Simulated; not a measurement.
# Sm2Cu10, r2SCAN: a self-consistent calculation at fixed positions

Program: an electronic-structure code (development build), plane waves with its own PAW datasets. The cell matches entry 1524505 of the Crystallography Open Database, at 1.019 times its volume per atom.

## Input

Lengths are in Å, energies in eV and positions fractional. Keys for the starting density, mixing and convergence are left out.

```yaml
crystal:
  lattice:
    - [5.10644555, 0.0, 0.0]
    - [-2.55322278, 4.42230865, 0.0]
    - [0.0, 0.0, 8.25042188]
  atoms:
    - { symbol: Sm, position: [0.0, 0.0, 0.0] }
    - { symbol: Sm, position: [0.0, 0.0, 0.5] }
    - { symbol: Cu, position: [0.3333, 0.6667, 0.0] }
    - { symbol: Cu, position: [0.3333, 0.6667, 0.5] }
    - { symbol: Cu, position: [0.6666, 0.3333, 0.0] }
    - { symbol: Cu, position: [0.6666, 0.3333, 0.5] }
    - { symbol: Cu, position: [0.5, 0.0, 0.25] }
    - { symbol: Cu, position: [0.5, 0.0, 0.75] }
    - { symbol: Cu, position: [0.5, 0.5, 0.25] }
    - { symbol: Cu, position: [0.5, 0.5, 0.75] }
    - { symbol: Cu, position: [0.0, 0.5, 0.25] }
    - { symbol: Cu, position: [0.0, 0.5, 0.75] }
kpoints:
  mp_grid: { grid: [4, 4, 2], shift: [0.0, 0.0, 0.0] }
magnetization:
  spin_polarized: true
scf:
  occupations: { method: fermi_dirac }
hamiltonian:
  pseudopotentials: { kind: paw }
  xc: r2scan
basis:
  ecutwfc: 500
```

## Result

- Free energy: -82830.3425 eV per cell, -6902.5285 eV per atom (its zero depends on the PAW datasets)
- Energy extrapolated to zero smearing: -82830.1926 eV per cell
- Valence electrons: 222
- k-points at the start of the run: 14
- Spin: collinear

Electrons near each atom are the smooth valence density's integral over a sphere (radii in Å: Sm 1.40, Cu 1.40). The spheres may overlap, only waves up to 11 Å⁻¹ are summed, and the values aren't ionic charges. The spin moments are the program's own, from other spheres that don't overlap.

| Atom | Electrons | Spin moment, μB |
|---|---|---|
| Sm 1 | 13.82 | 5.58 |
| Sm 2 | 13.82 | 5.58 |
| Cu 3 | 18.69 | 0.01 |
| Cu 4 | 18.69 | 0.01 |
| Cu 5 | 18.69 | 0.01 |
| Cu 6 | 18.69 | 0.01 |
| Cu 7 | 18.71 | 0.04 |
| Cu 8 | 18.71 | 0.04 |
| Cu 9 | 18.71 | 0.04 |
| Cu 10 | 18.71 | 0.04 |
| Cu 11 | 18.71 | 0.04 |
| Cu 12 | 18.71 | 0.04 |

Long-wave Fourier components of the smooth valence density, as its integral over the cell times exp(-iG·r), in electrons:

| h k l | d, Å | Re | Im |
|---|---|---|---|
| 1 -1 0 | 4.422 | -43.5 | -0.01 |
| 1 0 0 | 4.422 | -43.5 | -0.01 |
| 0 1 0 | 4.422 | -43.5 | 0.00 |
| 0 0 2 | 4.125 | -10.3 | 0.00 |
| 1 0 2 | 3.017 | 17.6 | -0.01 |
| 1 0 -2 | 3.017 | 17.6 | -0.01 |
| 1 -1 2 | 3.017 | 17.6 | -0.01 |
| 1 -1 -2 | 3.017 | 17.6 | -0.01 |
| 0 1 2 | 3.017 | 17.6 | 0.00 |
| 0 1 -2 | 3.017 | 17.6 | 0.00 |
| 2 -1 0 | 2.553 | 41.5 | 0.03 |
| 1 -2 0 | 2.553 | 41.5 | 0.02 |
| 1 1 0 | 2.553 | 41.5 | 0.02 |
| 2 -2 0 | 2.211 | 61.2 | -0.02 |

This state isn't known to be the ground state. An open f shell has many self-consistent states, and a run often ends in a higher one.
